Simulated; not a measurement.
# Zr3GeO8N, a composed functional: a self-consistent calculation at fixed positions

Program: an electronic-structure code (development build), plane waves with its own PAW datasets. The cell is a crystal's, with a point defect. It was generated, and needn't be a real material.

## Input

Lengths are in Å, energies in eV and positions fractional. Keys for the starting density, mixing and convergence are left out.

```yaml
crystal:
  lattice:
    - [-0.068685, 5.224766, -0.051042]
    - [5.18944, -0.068685, 0.036165]
    - [2.522616, 2.631336, -5.495116]
  atoms:
    - { symbol: Zr, position: [0.492518, 0.500393, 0.994596] }
    - { symbol: Zr, position: [0.759161, 0.252691, 0.492758] }
    - { symbol: Zr, position: [0.244513, 0.755968, 0.496875] }
    - { symbol: Ge, position: [0.002803, 0.003456, 0.993861] }
    - { symbol: O, position: [0.539391, 0.543221, 0.320814] }
    - { symbol: O, position: [0.462794, 0.863736, 0.679536] }
    - { symbol: O, position: [0.134739, 0.134992, 0.329483] }
    - { symbol: O, position: [0.869314, 0.459169, 0.676757] }
    - { symbol: O, position: [0.312157, 0.302821, 0.81742] }
    - { symbol: O, position: [0.690527, 0.123761, 0.182213] }
    - { symbol: O, position: [0.875556, 0.873499, 0.818909] }
    - { symbol: O, position: [0.123248, 0.688088, 0.178888] }
    - { symbol: "N", position: [0.045901, 0.613245, 0.960504] }
kpoints:
  mp_grid: { grid: [4, 4, 4], shift: [0.0, 0.5, 0.5] }
magnetization:
  spin_polarized: false
scf:
  occupations: { method: fermi_dirac }
  lower_state_search: "off"
hamiltonian:
  pseudopotentials: { kind: paw }
  xc: { exchange: { slater: 0.51, rpw86: 0.49 }, correlation: pbesol }
total_charge: -1
basis:
  ecutwfc: 420
```

## Result

- Free energy: -21522.9794 eV per cell, -1655.6138 eV per atom (its zero depends on the PAW datasets)
- Energy extrapolated to zero smearing: -21522.9161 eV per cell
- Valence electrons: 104
- k-points at the start of the run: 32
- Spin: not polarised

Electrons near each atom are the smooth valence density's integral over a sphere (radii in Å: Zr 1.40, Ge 1.40, O 0.95, N 1.02). The spheres may overlap, only waves up to 11 Å⁻¹ are summed, and the values aren't ionic charges.

| Atom | Electrons |
|---|---|
| Zr 1 | 9.97 |
| Zr 2 | 10.19 |
| Zr 3 | 10.22 |
| Ge 4 | 13.99 |
| O 5 | 5.69 |
| O 6 | 5.72 |
| O 7 | 5.75 |
| O 8 | 5.74 |
| O 9 | 5.69 |
| O 10 | 5.65 |
| O 11 | 5.70 |
| O 12 | 5.68 |
| N 13 | 4.67 |

Long-wave Fourier components of the smooth valence density, as its integral over the cell times exp(-iG·r), in electrons:

| h k l | d, Å | Re | Im |
|---|---|---|---|
| 0 0 1 | 5.487 | 6.46 | 1.40 |
| 1 0 1 | 4.751 | 7.12 | -0.41 |
| 0 1 0 | 4.715 | 0.40 | 2.57 |
| 1 0 0 | 4.681 | 8.23 | -1.74 |
| 0 1 1 | 4.666 | -0.81 | 2.31 |
| 1 -1 0 | 3.730 | 2.32 | -1.26 |
| 1 1 1 | 3.633 | 3.18 | 3.26 |
| 1 -1 1 | 3.119 | 24.8 | -0.15 |
| 1 -1 -1 | 3.051 | 23.2 | -2.04 |
| 1 1 2 | 3.035 | 24.6 | 2.32 |
| 1 1 0 | 3.024 | 24.4 | 3.14 |
| 1 0 2 | 3.023 | 12.9 | 0.26 |
| 0 1 -1 | 3.009 | 6.21 | 2.34 |
| 0 1 2 | 2.971 | 5.80 | 1.18 |

This state isn't known to be the ground state.
